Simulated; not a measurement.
# Be10Pb4Ag2, a composed functional: a self-consistent calculation at fixed positions

Program: an electronic-structure code (development build), plane waves with its own PAW datasets. The cell is a known structure type with other elements put in, then strained and with its atoms displaced. It was generated, and needn't be a real material.

## Input

Lengths are in Å, energies in eV and positions fractional. Keys for the starting density, mixing and convergence are left out.

```yaml
crystal:
  lattice:
    - [0.044255, 5.655103, -0.035354]
    - [6.627212, -2.775168, -0.060911]
    - [0.734187, 0.04499, -6.289132]
  atoms:
    - { symbol: Be, position: [0.471184, 0.177881, 0.575793] }
    - { symbol: Be, position: [0.302409, 0.822568, 0.914377] }
    - { symbol: Be, position: [0.533135, 0.822414, 0.425661] }
    - { symbol: Be, position: [0.709206, 0.17405, 0.081313] }
    - { symbol: Pb, position: [0.327967, 0.204017, 0.946334] }
    - { symbol: Pb, position: [0.120921, 0.797199, 0.557811] }
    - { symbol: Pb, position: [0.66159, 0.794599, 0.067051] }
    - { symbol: Pb, position: [0.861946, 0.200625, 0.441205] }
    - { symbol: Ag, position: [0.500909, 0.504701, 0.500778] }
    - { symbol: Ag, position: [0.995707, 0.493746, 0.007591] }
    - { symbol: Be, position: [0.14129, 0.441008, 0.684571] }
    - { symbol: Be, position: [0.684106, 0.559097, 0.817993] }
    - { symbol: Be, position: [0.868737, 0.565216, 0.321841] }
    - { symbol: Be, position: [0.304935, 0.440923, 0.187521] }
    - { symbol: Be, position: [0.088066, 0.005305, 0.25313] }
    - { symbol: Be, position: [0.928005, 0.009938, 0.746892] }
kpoints:
  mp_grid: { grid: [4, 3, 3], shift: [0.5, 0.5, 0.0] }
magnetization:
  spin_polarized: false
scf:
  occupations: { method: fermi_dirac }
  lower_state_search: "off"
hamiltonian:
  pseudopotentials: { kind: paw }
  xc: { exchange: { slater: 0.8, rpw86: 0.2 }, correlation: lyp }
basis:
  ecutwfc: 420
```

## Result

- Free energy: -62097.3390 eV per cell, -3881.0837 eV per atom (its zero depends on the PAW datasets)
- Energy extrapolated to zero smearing: -62097.2494 eV per cell
- Valence electrons: 114
- k-points at the start of the run: 18
- Spin: not polarised

Electrons near each atom are the smooth valence density's integral over a sphere (radii in Å: Be 1.31, Pb 1.40, Ag 1.40). The spheres may overlap, only waves up to 11 Å⁻¹ are summed, and the values aren't ionic charges.

| Atom | Electrons |
|---|---|
| Be 1 | 1.88 |
| Be 2 | 1.81 |
| Be 3 | 1.92 |
| Be 4 | 1.88 |
| Pb 5 | 12.44 |
| Pb 6 | 12.45 |
| Pb 7 | 12.44 |
| Pb 8 | 12.46 |
| Ag 9 | 18.58 |
| Ag 10 | 18.51 |
| Be 11 | 1.94 |
| Be 12 | 1.90 |
| Be 13 | 2.00 |
| Be 14 | 1.98 |
| Be 15 | 1.87 |
| Be 16 | 1.81 |

Long-wave Fourier components of the smooth valence density, as its integral over the cell times exp(-iG·r), in electrons:

| h k l | d, Å | Re | Im |
|---|---|---|---|
| 0 1 0 | 6.595 | -20.6 | -0.17 |
| 0 0 1 | 6.280 | -0.35 | -1.69 |
| 1 0 0 | 5.224 | 3.86 | 0.85 |
| 1 -1 0 | 5.171 | 4.47 | 0.71 |
| 0 1 1 | 4.868 | -0.17 | -1.10 |
| 0 1 -1 | 4.283 | -0.58 | -1.80 |
| 1 0 1 | 4.144 | 20.1 | -0.94 |
| 1 -1 -1 | 4.070 | -20.1 | -0.24 |
| 1 -1 1 | 3.918 | 1.44 | 1.21 |
| 1 0 -1 | 3.899 | -1.74 | -0.78 |
| 1 1 0 | 3.495 | -0.99 | -1.17 |
| 1 -2 0 | 3.447 | -1.38 | -1.72 |
| 0 2 0 | 3.297 | 0.95 | -0.24 |
| 1 1 1 | 3.206 | -56.2 | -0.58 |

This state isn't known to be the ground state.
